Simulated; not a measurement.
# Co3In2S2, r2SCAN: a self-consistent calculation at fixed positions

Program: an electronic-structure code (development build), plane waves with its own PAW datasets. The cell is a crystal's, with a point defect. It was generated, and needn't be a real material.

## Input

Lengths are in Å, energies in eV and positions fractional. Keys for the starting density, mixing and convergence are left out.

```yaml
crystal:
  lattice:
    - [0.014864, -3.006785, 4.312089]
    - [2.483098, -1.673966, -4.356042]
    - [2.894068, 1.698745, 4.392005]
  atoms:
    - { symbol: Co, position: [0.995224, 0.988003, 0.947417] }
    - { symbol: Co, position: [0.994278, 0.519531, 0.514303] }
    - { symbol: In, position: [0.495946, 0.006285, 0.511492] }
    - { symbol: Co, position: [0.021556, 0.011349, 0.507038] }
    - { symbol: S, position: [0.710507, 0.227742, 0.810851] }
    - { symbol: S, position: [0.266496, 0.722366, 0.181171] }
    - { symbol: In, position: [0.492484, 0.467537, 0.46613] }
kpoints:
  mp_grid: { grid: [4, 4, 4], shift: [0.5, 0.0, 0.0] }
magnetization:
  spin_polarized: false
scf:
  occupations: { method: fermi_dirac }
  lower_state_search: "off"
hamiltonian:
  pseudopotentials: { kind: paw }
  xc: r2scan
basis:
  ecutwfc: 500
```

## Result

- Free energy: -28423.3675 eV per cell, -4060.4811 eV per atom (its zero depends on the PAW datasets)
- Energy extrapolated to zero smearing: -28423.2286 eV per cell
- Valence electrons: 89
- k-points at the start of the run: 32
- Spin: not polarised

Electrons near each atom are the smooth valence density's integral over a sphere (radii in Å: Co 1.39, In 1.40, S 1.32). The spheres may overlap, only waves up to 11 Å⁻¹ are summed, and the values aren't ionic charges.

| Atom | Electrons |
|---|---|
| Co 1 | 16.30 |
| Co 2 | 17.15 |
| In 3 | 12.66 |
| Co 4 | 17.65 |
| S 5 | 6.06 |
| S 6 | 5.86 |
| In 7 | 11.68 |

Long-wave Fourier components of the smooth valence density, as its integral over the cell times exp(-iG·r), in electrons:

| h k l | d, Å | Re | Im |
|---|---|---|---|
| 0 0 1 | 4.542 | -31.9 | 5.53 |
| 1 0 0 | 4.356 | 22.9 | -1.86 |
| 1 -1 1 | 4.350 | 12.3 | 6.20 |
| 0 1 0 | 4.300 | 14.6 | -0.52 |
| 0 1 -1 | 3.884 | 6.93 | -4.90 |
| 1 0 1 | 3.767 | -3.99 | 9.42 |
| 1 -1 0 | 3.745 | 7.10 | -5.18 |
| 1 -1 2 | 2.760 | 13.1 | 7.65 |
| 1 0 -1 | 2.754 | 5.00 | -4.29 |
| 0 1 1 | 2.684 | 13.9 | 7.86 |
| 1 1 0 | 2.651 | 15.2 | 2.52 |
| 1 -2 1 | 2.641 | 5.35 | -1.01 |
| 2 -1 1 | 2.628 | 15.3 | 8.35 |
| 0 1 -2 | 2.387 | 6.92 | -4.80 |

This state isn't known to be the ground state.
